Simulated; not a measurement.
# BeF3, r2SCAN: a self-consistent calculation at fixed positions

Program: an electronic-structure code (development build), plane waves with its own PAW datasets. The cell is a crystal's, with a point defect. It was generated, and needn't be a real material.

## Input

Lengths are in Å, energies in eV and positions fractional. Keys for the starting density, mixing and convergence are left out.

```yaml
crystal:
  lattice:
    - [-0.034452, 3.638908, -0.017558]
    - [3.674994, -0.034452, -0.012683]
    - [1.832688, 1.819417, -3.545538]
  atoms:
    - { symbol: Be, position: [0.015417, 0.997779, 0.024728] }
    - { symbol: F, position: [0.260492, 0.21866, 0.53399] }
    - { symbol: F, position: [0.750854, 0.739443, 0.479818] }
    - { symbol: F, position: [0.443222, 0.969229, 0.043544] }
kpoints:
  mp_grid: { grid: [6, 6, 5], shift: [0.5, 0.0, 0.0] }
magnetization:
  spin_polarized: false
scf:
  occupations: { method: gaussian, width: 0.0559 }
  lower_state_search: "off"
hamiltonian:
  pseudopotentials: { kind: paw }
  xc: r2scan
basis:
  ecutwfc: 500
```

## Result

- Free energy: -2521.0652 eV per cell, -630.2663 eV per atom (its zero depends on the PAW datasets)
- Energy extrapolated to zero smearing: -2521.0584 eV per cell
- Valence electrons: 23
- k-points at the start of the run: 90
- Spin: not polarised

Electrons near each atom are the smooth valence density's integral over a sphere (radii in Å: Be 1.31, F 0.96). The spheres may overlap, only waves up to 11 Å⁻¹ are summed, and the values aren't ionic charges.

| Atom | Electrons |
|---|---|
| Be 1 | 3.31 |
| F 2 | 6.56 |
| F 3 | 6.60 |
| F 4 | 6.68 |

Long-wave Fourier components of the smooth valence density, as its integral over the cell times exp(-iG·r), in electrons:

| h k l | d, Å | Re | Im |
|---|---|---|---|
| 0 0 1 | 3.530 | -5.44 | -1.17 |
| 0 1 1 | 3.269 | 7.38 | -0.40 |
| 0 1 0 | 3.250 | 6.83 | 1.23 |
| 1 0 1 | 3.247 | -3.09 | -0.83 |
| 1 0 0 | 3.221 | -5.30 | -2.04 |
| 1 -1 0 | 2.610 | 5.12 | -2.56 |
| 1 1 1 | 2.561 | 5.27 | -0.93 |
| 1 -1 1 | 2.101 | -11.9 | 2.02 |
| 1 -1 -1 | 2.097 | -11.9 | -0.79 |
| 1 1 2 | 2.085 | -11.9 | -0.17 |
| 1 1 0 | 2.062 | -11.5 | -2.94 |
| 0 1 2 | 1.988 | 1.59 | -1.48 |
| 1 0 2 | 1.985 | -6.84 | 1.02 |
| 0 1 -1 | 1.976 | 1.72 | 1.47 |

This state isn't known to be the ground state.
